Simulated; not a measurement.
# Ag15Lu4, r2SCAN: a self-consistent calculation at fixed positions

Program: an electronic-structure code (development build), plane waves with its own PAW datasets. The cell is a crystal's, with a point defect. It was generated, and needn't be a real material.

## Input

Lengths are in Å, energies in eV and positions fractional. Keys for the starting density, mixing and convergence are left out.

```yaml
crystal:
  lattice:
    - [-3.342001, -3.379627, 6.225646]
    - [6.618966, -6.648857, 4.174683]
    - [3.361019, 3.372302, 2.081467]
  atoms:
    - { symbol: Ag, position: [0.393749, 0.400307, 0.991143] }
    - { symbol: Ag, position: [0.402028, 0.899717, 0.998528] }
    - { symbol: Ag, position: [0.896303, 0.400838, 0.508903] }
    - { symbol: Ag, position: [0.899612, 0.900055, 0.496964] }
    - { symbol: Ag, position: [0.195543, 0.200223, 0.987539] }
    - { symbol: Ag, position: [0.186902, 0.71008, 0.990646] }
    - { symbol: Ag, position: [0.701508, 0.195177, 0.506889] }
    - { symbol: Ag, position: [0.698426, 0.702392, 0.485509] }
    - { symbol: Ag, position: [0.098536, 0.09631, 0.491075] }
    - { symbol: Ag, position: [0.097675, 0.601604, 0.496004] }
    - { symbol: Ag, position: [0.604017, 0.095361, 0.018225] }
    - { symbol: Ag, position: [0.597004, 0.609407, 0.98117] }
    - { symbol: Ag, position: [0.294709, 0.296458, 0.521125] }
    - { symbol: Ag, position: [0.797464, 0.296327, 0.003996] }
    - { symbol: Ag, position: [0.795263, 0.803456, 0.001761] }
    - { symbol: Lu, position: [0.997473, 0.996722, 0.004] }
    - { symbol: Lu, position: [0.005539, 0.496452, 0.014712] }
    - { symbol: Lu, position: [0.4961, 0.001234, 0.502957] }
    - { symbol: Lu, position: [0.493586, 0.506319, 0.51137] }
kpoints:
  mp_grid: { grid: [3, 2, 4], shift: [0.5, 0.0, 0.0] }
magnetization:
  spin_polarized: false
scf:
  occupations: { method: cold, width: 0.0284 }
  lower_state_search: "off"
hamiltonian:
  pseudopotentials: { kind: paw }
  xc: r2scan
basis:
  ecutwfc: 500
```

## Result

- Free energy: -173036.6643 eV per cell, -9107.1929 eV per atom (its zero depends on the PAW datasets)
- Energy extrapolated to zero smearing: -173036.6643 eV per cell
- Valence electrons: 385
- k-points at the start of the run: 14
- Spin: not polarised

Electrons near each atom are the smooth valence density's integral over a sphere (radii in Å: Ag 1.40, Lu 1.40). The spheres may overlap, only waves up to 11 Å⁻¹ are summed, and the values aren't ionic charges.

| Atom | Electrons |
|---|---|
| Ag 1 | 18.13 |
| Ag 2 | 18.13 |
| Ag 3 | 18.14 |
| Ag 4 | 18.15 |
| Ag 5 | 18.15 |
| Ag 6 | 18.12 |
| Ag 7 | 18.14 |
| Ag 8 | 18.13 |
| Ag 9 | 18.14 |
| Ag 10 | 18.14 |
| Ag 11 | 18.17 |
| Ag 12 | 18.11 |
| Ag 13 | 18.15 |
| Ag 14 | 18.14 |
| Ag 15 | 18.17 |
| Lu 16 | 22.87 |
| Lu 17 | 22.86 |
| Lu 18 | 22.84 |
| Lu 19 | 22.81 |

Long-wave Fourier components of the smooth valence density, as its integral over the cell times exp(-iG·r), in electrons:

| h k l | d, Å | Re | Im |
|---|---|---|---|
| 0 1 0 | 9.372 | -1.36 | -14.4 |
| 1 1 0 | 7.065 | -15.4 | 11.0 |
| 1 0 0 | 7.034 | 7.36 | 15.9 |
| 0 0 1 | 4.876 | 16.1 | 2.83 |
| 0 1 1 | 4.872 | 8.76 | 10.7 |
| 1 2 0 | 4.843 | -10.8 | -6.88 |
| 1 -1 0 | 4.814 | 16.1 | 4.37 |
| 1 0 -1 | 4.759 | 10.9 | -8.66 |
| 0 2 0 | 4.686 | 31.1 | -8.87 |
| 1 1 -1 | 4.253 | 10.2 | -9.78 |
| 1 -1 -1 | 4.234 | -14.9 | -3.61 |
| 0 1 -1 | 3.929 | 3.15 | 18.0 |
| 0 2 1 | 3.923 | -16.7 | 11.7 |
| 1 1 1 | 3.810 | 12.0 | -4.09 |

This state isn't known to be the ground state.
